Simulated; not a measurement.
# P6Hg2, r2SCAN: a self-consistent calculation at fixed positions

Program: an electronic-structure code (development build), plane waves with its own PAW datasets. The cell is a known structure type with other elements put in, then strained and with its atoms displaced. It was generated, and needn't be a real material.

## Input

Lengths are in Å, energies in eV and positions fractional. Keys for the starting density, mixing and convergence are left out.

```yaml
crystal:
  lattice:
    - [3.744775, 2.190467, 3.520597]
    - [-3.719497, 2.131724, 3.52969]
    - [-0.038234, -4.409669, 3.578316]
  atoms:
    - { symbol: P, position: [0.797477, 0.256424, 0.793567] }
    - { symbol: P, position: [0.785686, 0.792871, 0.252682] }
    - { symbol: P, position: [0.257839, 0.8047, 0.795736] }
    - { symbol: P, position: [0.192463, 0.74568, 0.203637] }
    - { symbol: P, position: [0.742561, 0.206149, 0.208462] }
    - { symbol: P, position: [0.198887, 0.204504, 0.742101] }
    - { symbol: Hg, position: [0.267236, 0.260669, 0.263332] }
    - { symbol: Hg, position: [0.733995, 0.741337, 0.740822] }
kpoints:
  mp_grid: { grid: [3, 4, 3], shift: [0.0, 0.5, 0.0] }
magnetization:
  spin_polarized: false
scf:
  occupations: { method: fermi_dirac }
  lower_state_search: "off"
hamiltonian:
  pseudopotentials: { kind: paw }
  xc: r2scan
basis:
  ecutwfc: 500
```

## Result

- Free energy: -32209.1223 eV per cell, -4026.1403 eV per atom (its zero depends on the PAW datasets)
- Energy extrapolated to zero smearing: -32209.0602 eV per cell
- Valence electrons: 70
- k-points at the start of the run: 18
- Spin: not polarised

Electrons near each atom are the smooth valence density's integral over a sphere (radii in Å: P 1.39, Hg 1.40). The spheres may overlap, only waves up to 11 Å⁻¹ are summed, and the values aren't ionic charges.

| Atom | Electrons |
|---|---|
| P 1 | 4.46 |
| P 2 | 4.47 |
| P 3 | 4.51 |
| P 4 | 4.46 |
| P 5 | 4.43 |
| P 6 | 4.57 |
| Hg 7 | 18.55 |
| Hg 8 | 18.55 |

Long-wave Fourier components of the smooth valence density, as its integral over the cell times exp(-iG·r), in electrons:

| h k l | d, Å | Re | Im |
|---|---|---|---|
| 0 0 1 | 5.629 | 1.35 | 0.03 |
| 1 0 0 | 5.541 | 0.38 | 0.16 |
| 0 1 0 | 5.497 | 1.86 | -0.04 |
| 0 1 1 | 4.143 | -24.3 | 0.95 |
| 1 0 1 | 4.113 | -23.9 | 0.60 |
| 1 1 0 | 4.099 | -24.3 | -0.01 |
| 1 0 -1 | 3.803 | 24.5 | 0.17 |
| 0 1 -1 | 3.752 | 24.4 | 0.20 |
| 1 -1 0 | 3.732 | 24.4 | -0.07 |
| 1 1 1 | 3.542 | 14.6 | 0.00 |
| 1 -1 -1 | 3.131 | -2.73 | -0.10 |
| 1 1 -1 | 3.124 | -4.94 | -0.07 |
| 1 -1 1 | 3.090 | -5.07 | -0.06 |
| 0 0 2 | 2.815 | -31.4 | 0.55 |

This state isn't known to be the ground state.
